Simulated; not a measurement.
# BeZnF3, PBE0: a self-consistent calculation at fixed positions

Program: an electronic-structure code (development build), plane waves with its own PAW datasets. The cell is a known structure type with other elements put in, at an estimated volume. It was generated, and needn't be a real material.

## Input

Lengths are in Å, energies in eV and positions fractional. Keys for the starting density, mixing and convergence are left out.

```yaml
crystal:
  lattice:
    - [3.47854, 0.0, 0.0]
    - [0.0, 3.47854, 0.0]
    - [0.0, 0.0, 3.47854]
  atoms:
    - { symbol: Be, position: [0.0, 0.0, 0.0] }
    - { symbol: Zn, position: [0.5, 0.5, 0.5] }
    - { symbol: F, position: [0.5, 0.5, 0.0] }
    - { symbol: F, position: [0.0, 0.5, 0.5] }
    - { symbol: F, position: [0.5, 0.0, 0.5] }
kpoints:
  mp_grid: { grid: [3, 3, 3], shift: [0, 0, 0] }
magnetization:
  spin_polarized: false
scf:
  occupations: { method: fermi_dirac }
hamiltonian:
  pseudopotentials: { kind: paw }
  xc: pbe0
basis:
  ecutwfc: 420
```

## Result

The hybrid ran on the mesh above. Its free energy and density were then corrected to a 5×5×5 mesh, by adding the change that a PBE run showed between the two meshes.

- Free energy: -5830.4477 eV per cell, -1166.0895 eV per atom (its zero depends on the PAW datasets)
- Valence electrons: 35
- k-points at the start of the run: 4
- Spin: not polarised

Electrons near each atom are the smooth valence density's integral over a sphere (radii in Å: Be 1.31, Zn 1.40, F 0.96). The spheres may overlap, only waves up to 11 Å⁻¹ are summed, and the values aren't ionic charges.

| Atom | Electrons |
|---|---|
| Be 1 | 1.11 |
| Zn 2 | 15.31 |
| F 3 | 6.95 |
| F 4 | 6.95 |
| F 5 | 6.95 |

Long-wave Fourier components of the smooth valence density, as its integral over the cell times exp(-iG·r), in electrons:

| h k l | d, Å | Re | Im |
|---|---|---|---|
| 0 0 1 | 3.478 | -14.4 | 0.00 |
| 0 1 0 | 3.478 | -14.4 | 0.00 |
| 1 0 0 | 3.478 | -14.4 | 0.00 |
| 0 1 1 | 2.460 | 2.86 | 0.00 |
| 0 1 -1 | 2.460 | 2.86 | 0.00 |
| 1 0 1 | 2.460 | 2.86 | 0.00 |
| 1 0 -1 | 2.460 | 2.86 | 0.00 |
| 1 1 0 | 2.460 | 2.86 | 0.00 |
| 1 -1 0 | 2.460 | 2.86 | 0.00 |
| 1 1 1 | 2.008 | 5.55 | 0.00 |
| 1 1 -1 | 2.008 | 5.55 | 0.00 |
| 1 -1 1 | 2.008 | 5.55 | 0.00 |
| 1 -1 -1 | 2.008 | 5.55 | 0.00 |
| 0 0 2 | 1.739 | 16.0 | 0.00 |

This state isn't known to be the ground state.
